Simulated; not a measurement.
# Co2N2, PBE +U: a self-consistent calculation at fixed positions

Program: an electronic-structure code (development build), plane waves with its own PAW datasets. The cell is a known structure type with other elements put in, at an estimated volume. It was generated, and needn't be a real material.

## Input

Lengths are in Å, energies in eV and positions fractional. Keys for the starting density, mixing and convergence are left out.

```yaml
crystal:
  lattice:
    - [2.02612794, 2.02612794, 0.0]
    - [-2.02612794, 2.02612794, 0.0]
    - [0.0, 0.0, 4.05225589]
  atoms:
    - { symbol: Co, position: [0.0, 0.0, 0.0], spin: 4.0 }
    - { symbol: Co, position: [0.5, 0.5, 0.5], spin: -4.0 }
    - { symbol: "N", position: [0.0, 0.0, 0.5] }
    - { symbol: "N", position: [0.5, 0.5, 0.0] }
kpoints:
  mp_grid: { grid: [6, 6, 5], shift: [0.0, 0.0, 0.0] }
magnetization:
  spin_polarized: true
scf:
  occupations: { method: fermi_dirac }
hamiltonian:
  pseudopotentials: { kind: paw }
  xc: pbe
  hubbard:
    projectors: all-electron-ortho-atomic
    sites: [{ species: Co, l: d, u_eff: 5.22 }]
basis:
  ecutwfc: 420
```

## Result

- Free energy: -11012.6640 eV per cell, -2753.1660 eV per atom (its zero depends on the PAW datasets)
- Energy extrapolated to zero smearing: -11012.6395 eV per cell
- Valence electrons: 44
- k-points at the start of the run: 92 (the crystal's symmetry wasn't imposed)
- Spin: collinear
- Total spin moment of the cell: about 0.0 μB

Electrons near each atom are the smooth valence density's integral over a sphere (radii in Å: Co 1.39, N 1.02). The spheres may overlap, only waves up to 11 Å⁻¹ are summed, and the values aren't ionic charges. The spin moments are the program's own, from other spheres that don't overlap.

| Atom | Electrons | Spin moment, μB |
|---|---|---|
| Co 1 | 17.17 | 2.10 |
| Co 2 | 17.17 | -2.10 |
| N 3 | 4.97 | 0.06 |
| N 4 | 4.97 | -0.06 |

Long-wave Fourier components of the smooth valence density, as its integral over the cell times exp(-iG·r), in electrons:

| h k l | d, Å | Re | Im |
|---|---|---|---|
| 0 1 1 | 2.340 | 16.2 | 0.00 |
| 0 1 -1 | 2.340 | 16.2 | 0.00 |
| 1 0 1 | 2.340 | 16.2 | 0.00 |
| 1 0 -1 | 2.340 | 16.4 | 0.00 |
| 0 0 2 | 2.026 | 23.5 | 0.00 |
| 1 1 0 | 2.026 | 23.5 | 0.00 |
| 1 -1 0 | 2.026 | 23.5 | 0.00 |
| 1 1 2 | 1.433 | 15.0 | 0.00 |
| 1 1 -2 | 1.433 | 15.4 | 0.00 |
| 1 -1 2 | 1.433 | 15.0 | 0.00 |
| 1 -1 -2 | 1.433 | 15.4 | 0.00 |
| 0 2 0 | 1.433 | 15.0 | 0.00 |
| 2 0 0 | 1.433 | 15.3 | 0.00 |
| 0 1 3 | 1.222 | 9.54 | 0.00 |

This state isn't known to be the ground state.
